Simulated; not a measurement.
# O6Nb2Li2, a composed functional: a self-consistent calculation at fixed positions

Program: an electronic-structure code (development build), plane waves with its own PAW datasets. The cell matches entry 1521772 of the Crystallography Open Database, at 1.011 times its volume per atom.

## Input

Lengths are in Å, energies in eV and positions fractional. Keys for the starting density, mixing and convergence are left out.

```yaml
crystal:
  lattice:
    - [2.57803908, 1.48843647, 4.51557761]
    - [-2.57803908, 1.48843647, 4.51557761]
    - [0.0, -2.9768629, 4.51557761]
  atoms:
    - { symbol: O, position: [0.1243, 0.3756, 0.75] }
    - { symbol: O, position: [0.75, 0.1243, 0.3756] }
    - { symbol: O, position: [0.3756, 0.75, 0.1243] }
    - { symbol: O, position: [0.25, 0.8756, 0.6243] }
    - { symbol: O, position: [0.8756, 0.6243, 0.25] }
    - { symbol: O, position: [0.6243, 0.25, 0.8756] }
    - { symbol: Nb, position: [0.0, 0.0, 0.0] }
    - { symbol: Nb, position: [0.5, 0.5, 0.5] }
    - { symbol: Li, position: [0.25, 0.25, 0.25] }
    - { symbol: Li, position: [0.75, 0.75, 0.75] }
kpoints:
  mp_grid: { grid: [4, 4, 4], shift: [0.0, 0.0, 0.0] }
magnetization:
  spin_polarized: false
scf:
  occupations: { method: gaussian, width: 0.2581 }
  lower_state_search: "off"
hamiltonian:
  pseudopotentials: { kind: paw }
  xc: { exchange: r2scan, correlation: pbe }
basis:
  ecutwfc: 500
```

## Result

- Free energy: -12960.4227 eV per cell, -1296.0423 eV per atom (its zero depends on the PAW datasets)
- Energy extrapolated to zero smearing: -12960.4227 eV per cell
- Valence electrons: 68
- k-points at the start of the run: 13
- Spin: not polarised

Electrons near each atom are the smooth valence density's integral over a sphere (radii in Å: O 0.95, Nb 1.40, Li 1.40). The spheres may overlap, only waves up to 11 Å⁻¹ are summed, and the values aren't ionic charges.

| Atom | Electrons |
|---|---|
| O 1 | 5.84 |
| O 2 | 5.84 |
| O 3 | 5.84 |
| O 4 | 5.84 |
| O 5 | 5.84 |
| O 6 | 5.84 |
| Nb 7 | 11.99 |
| Nb 8 | 11.99 |
| Li 9 | 3.48 |
| Li 10 | 3.48 |

Long-wave Fourier components of the smooth valence density, as its integral over the cell times exp(-iG·r), in electrons:

| h k l | d, Å | Re | Im |
|---|---|---|---|
| 1 1 0 | 3.728 | 16.0 | 0.00 |
| 0 1 1 | 3.728 | 16.0 | 0.00 |
| 1 0 1 | 3.728 | 16.0 | 0.00 |
| 2 1 1 | 2.698 | 11.7 | -0.01 |
| 1 2 1 | 2.698 | 11.7 | -0.01 |
| 1 1 2 | 2.698 | 11.7 | -0.01 |
| 1 -1 0 | 2.578 | 2.86 | 0.00 |
| 0 1 -1 | 2.578 | 2.86 | 0.00 |
| 1 0 -1 | 2.578 | 2.86 | 0.00 |
| 2 2 2 | 2.258 | -15.5 | -0.03 |
| 2 0 1 | 2.239 | 17.1 | 0.01 |
| 2 1 0 | 2.239 | -17.1 | -0.01 |
| 0 2 1 | 2.239 | -17.1 | -0.01 |
| 1 2 0 | 2.239 | 17.1 | 0.01 |

This state isn't known to be the ground state.
